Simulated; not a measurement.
# Na2Zn4Se8Ta2, a composed functional: a self-consistent calculation at fixed positions

Program: an electronic-structure code (development build), plane waves with its own PAW datasets. The cell is a known structure type with other elements put in, at an estimated volume. It was generated, and needn't be a real material.

## Input

Lengths are in Å, energies in eV and positions fractional. Keys for the starting density, mixing and convergence are left out.

```yaml
crystal:
  lattice:
    - [-7.431334, 0.0, 0.0]
    - [0.0, 0.0, 5.489605]
    - [0.0, 9.131075, 2.744802]
  atoms:
    - { symbol: Na, position: [0.75, 0.4399, 0.635] }
    - { symbol: Na, position: [0.25, 0.0749, 0.365] }
    - { symbol: Zn, position: [0.0, 0.5208, 0.0] }
    - { symbol: Zn, position: [0.5, 0.5208, 0.0] }
    - { symbol: Se, position: [0.75, 0.0394, 0.4266] }
    - { symbol: Se, position: [0.25, 0.466, 0.5734] }
    - { symbol: Ta, position: [0.75, 0.3901, 0.221] }
    - { symbol: Ta, position: [0.25, 0.6111, 0.779] }
    - { symbol: Se, position: [0.9928, 0.8562, 0.781] }
    - { symbol: Se, position: [0.0072, 0.6372, 0.219] }
    - { symbol: Se, position: [0.5072, 0.8562, 0.781] }
    - { symbol: Se, position: [0.4928, 0.6372, 0.219] }
    - { symbol: Zn, position: [0.75, 0.893, 0.2162] }
    - { symbol: Zn, position: [0.25, 0.1092, 0.7838] }
    - { symbol: Se, position: [0.75, 0.2499, 0.0074] }
    - { symbol: Se, position: [0.25, 0.2573, 0.9926] }
kpoints:
  mp_grid: { grid: [3, 4, 2], shift: [0.5, 0.5, 0.0] }
magnetization:
  spin_polarized: false
scf:
  occupations: { method: fermi_dirac, width: 0.0404 }
  lower_state_search: "off"
hamiltonian:
  pseudopotentials: { kind: paw }
  xc: { exchange: r2scan, correlation: pbe }
basis:
  ecutwfc: 500
```

## Result

- Free energy: -79989.5113 eV per cell, -4999.3445 eV per atom (its zero depends on the PAW datasets)
- Energy extrapolated to zero smearing: -79989.4772 eV per cell
- Valence electrons: 220
- k-points at the start of the run: 8
- Spin: not polarised

Electrons near each atom are the smooth valence density's integral over a sphere (radii in Å: Na 1.40, Zn 1.40, Se 1.40, Ta 1.40). The spheres may overlap, only waves up to 11 Å⁻¹ are summed, and the values aren't ionic charges.

| Atom | Electrons |
|---|---|
| Na 1 | 8.07 |
| Na 2 | 8.07 |
| Zn 3 | 11.77 |
| Zn 4 | 11.77 |
| Se 5 | 15.30 |
| Se 6 | 15.30 |
| Ta 7 | 11.81 |
| Ta 8 | 11.81 |
| Se 9 | 15.37 |
| Se 10 | 15.37 |
| Se 11 | 15.37 |
| Se 12 | 15.37 |
| Zn 13 | 11.72 |
| Zn 14 | 11.72 |
| Se 15 | 15.46 |
| Se 16 | 15.46 |

Long-wave Fourier components of the smooth valence density, as its integral over the cell times exp(-iG·r), in electrons:

| h k l | d, Å | Re | Im |
|---|---|---|---|
| 0 0 1 | 9.131 | 35.6 | 0.00 |
| 1 0 1 | 5.764 | 41.1 | 0.00 |
| 1 0 -1 | 5.764 | -41.1 | 0.00 |
| 0 1 0 | 5.257 | -21.9 | 5.19 |
| 0 1 1 | 5.257 | -21.9 | 5.19 |
| 0 0 2 | 4.566 | -24.4 | 0.00 |
| 1 1 0 | 4.292 | -0.95 | 14.2 |
| 1 -1 0 | 4.292 | 0.95 | 14.2 |
| 1 1 1 | 4.292 | 0.95 | -14.2 |
| 1 -1 -1 | 4.292 | -0.95 | -14.2 |
| 0 1 -1 | 4.077 | -18.3 | -16.9 |
| 0 1 2 | 4.077 | -18.3 | -16.9 |
| 1 0 2 | 3.890 | 9.52 | 0.00 |
| 1 0 -2 | 3.890 | -9.52 | 0.00 |

This state isn't known to be the ground state.
